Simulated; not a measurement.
# Si2Zn2S8Li4, PBE: a self-consistent calculation at fixed positions

Program: an electronic-structure code (development build), plane waves with its own PAW datasets. The cell is a known structure type with other elements put in, at an estimated volume. It was generated, and needn't be a real material.

## Input

Lengths are in Å, energies in eV and positions fractional. Keys for the starting density, mixing and convergence are left out.

```yaml
crystal:
  lattice:
    - [6.166265, 0.0, 0.0]
    - [0.0, 6.475918, 0.0]
    - [-0.09494, 0.0, 7.770526]
  atoms:
    - { symbol: Si, position: [0.8108, 0.3221, 0.0222] }
    - { symbol: Si, position: [0.3108, 0.6779, 0.5222] }
    - { symbol: Zn, position: [0.3098, 0.1776, 0.7667] }
    - { symbol: Zn, position: [0.8098, 0.8224, 0.2667] }
    - { symbol: S, position: [0.1709, 0.3152, 0.0132] }
    - { symbol: S, position: [0.6709, 0.6848, 0.5132] }
    - { symbol: S, position: [0.6824, 0.1812, 0.7831] }
    - { symbol: S, position: [0.1824, 0.8188, 0.2831] }
    - { symbol: S, position: [0.6945, 0.648, 0.0291] }
    - { symbol: S, position: [0.1945, 0.352, 0.5291] }
    - { symbol: S, position: [0.6965, 0.1572, 0.2561] }
    - { symbol: S, position: [0.1965, 0.8428, 0.7561] }
    - { symbol: Li, position: [0.307, 0.173, 0.287] }
    - { symbol: Li, position: [0.807, 0.827, 0.787] }
    - { symbol: Li, position: [0.314, 0.672, 0.995] }
    - { symbol: Li, position: [0.814, 0.328, 0.495] }
kpoints:
  mp_grid: { grid: [3, 3, 3], shift: [0.5, 0.0, 0.0] }
magnetization:
  spin_polarized: false
scf:
  occupations: { method: fermi_dirac }
  lower_state_search: "off"
hamiltonian:
  pseudopotentials: { kind: paw }
  xc: pbe
basis:
  ecutwfc: 420
```

## Result

- Free energy: -15960.7718 eV per cell, -997.5482 eV per atom (its zero depends on the PAW datasets)
- Energy extrapolated to zero smearing: -15960.7718 eV per cell
- Valence electrons: 92
- k-points at the start of the run: 10
- Spin: not polarised

Electrons near each atom are the smooth valence density's integral over a sphere (radii in Å: Si 1.40, Zn 1.40, S 1.32, Li 1.40). The spheres may overlap, only waves up to 11 Å⁻¹ are summed, and the values aren't ionic charges.

| Atom | Electrons |
|---|---|
| Si 1 | 3.65 |
| Si 2 | 3.65 |
| Zn 3 | 11.62 |
| Zn 4 | 11.62 |
| S 5 | 5.44 |
| S 6 | 5.44 |
| S 7 | 5.43 |
| S 8 | 5.43 |
| S 9 | 5.47 |
| S 10 | 5.47 |
| S 11 | 5.47 |
| S 12 | 5.47 |
| Li 13 | 2.95 |
| Li 14 | 2.95 |
| Li 15 | 2.95 |
| Li 16 | 2.95 |

Long-wave Fourier components of the smooth valence density, as its integral over the cell times exp(-iG·r), in electrons:

| h k l | d, Å | Re | Im |
|---|---|---|---|
| 0 1 0 | 6.476 | 6.65 | 0.00 |
| 0 1 1 | 4.975 | 14.6 | -3.53 |
| 0 1 -1 | 4.975 | -14.6 | -3.53 |
| 1 0 -1 | 4.859 | -16.5 | 7.27 |
| 1 0 1 | 4.801 | 16.5 | -5.86 |
| 1 1 0 | 4.465 | -12.8 | 4.43 |
| 1 -1 0 | 4.465 | 12.8 | -4.43 |
| 1 1 -1 | 3.887 | -6.31 | 1.42 |
| 1 -1 -1 | 3.887 | -6.31 | 1.42 |
| 0 0 2 | 3.885 | -14.9 | 4.92 |
| 1 1 1 | 3.857 | 6.03 | -3.28 |
| 1 -1 1 | 3.857 | 6.03 | -3.28 |
| 0 1 2 | 3.332 | -24.0 | 5.71 |
| 0 1 -2 | 3.332 | -24.0 | -5.71 |

This state isn't known to be the ground state.
